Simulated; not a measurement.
# RbLaS2, a composed functional: a self-consistent calculation at fixed positions

Program: an electronic-structure code (development build), plane waves with its own PAW datasets. The cell is disordered. It was generated, and needn't be a real material.

## Input

Lengths are in Å, energies in eV and positions fractional. Keys for the starting density, mixing and convergence are left out.

```yaml
crystal:
  lattice:
    - [5.276526, -0.487106, -0.489151]
    - [-0.073987, 4.799691, 0.197146]
    - [0.259963, 0.490375, 4.53333]
  atoms:
    - { symbol: Rb, position: [0.160904, 0.40027, 0.595409] }
    - { symbol: La, position: [0.898666, 0.890855, 0.100189] }
    - { symbol: S, position: [0.431896, 0.143918, 0.131467] }
    - { symbol: S, position: [0.398037, 0.674535, 0.07085] }
kpoints:
  mp_grid: { grid: [4, 4, 4], shift: [0.5, 0.5, 0.5] }
magnetization:
  spin_polarized: false
scf:
  occupations: { method: fermi_dirac }
  lower_state_search: "off"
hamiltonian:
  pseudopotentials: { kind: paw }
  xc:
    exchange: { pbe: { weight: 1.0, kappa: 0.789, mu: 0.2732 } }
    correlation: pbe
basis:
  ecutwfc: 420
```

## Result

- Free energy: -11424.9773 eV per cell, -2856.2443 eV per atom (its zero depends on the PAW datasets)
- Energy extrapolated to zero smearing: -11424.9123 eV per cell
- Valence electrons: 32
- k-points at the start of the run: 32
- Spin: not polarised

Electrons near each atom are the smooth valence density's integral over a sphere (radii in Å: Rb 1.40, La 1.40, S 1.32). The spheres may overlap, only waves up to 11 Å⁻¹ are summed, and the values aren't ionic charges.

| Atom | Electrons |
|---|---|
| Rb 1 | 7.60 |
| La 2 | 8.26 |
| S 3 | 5.39 |
| S 4 | 5.46 |

Long-wave Fourier components of the smooth valence density, as its integral over the cell times exp(-iG·r), in electrons:

| h k l | d, Å | Re | Im |
|---|---|---|---|
| 1 0 0 | 5.287 | 1.55 | -5.97 |
| 0 1 0 | 4.726 | 1.04 | 1.20 |
| 0 0 1 | 4.516 | 7.01 | -5.39 |
| 1 -1 0 | 3.723 | 4.41 | 5.05 |
| 0 1 1 | 3.527 | 9.32 | 0.46 |
| 1 0 -1 | 3.484 | -5.54 | 0.71 |
| 1 0 1 | 3.386 | -1.00 | 5.40 |
| 1 1 0 | 3.352 | -3.19 | 6.52 |
| 1 -1 -1 | 3.081 | 5.57 | -1.47 |
| 0 1 -1 | 3.054 | 3.02 | 9.47 |
| 1 1 1 | 2.806 | 5.67 | -0.52 |
| 1 -1 1 | 2.701 | -0.90 | -3.86 |
| 2 0 0 | 2.643 | 1.33 | 3.23 |
| 1 1 -1 | 2.590 | 2.28 | 2.84 |

This state isn't known to be the ground state.
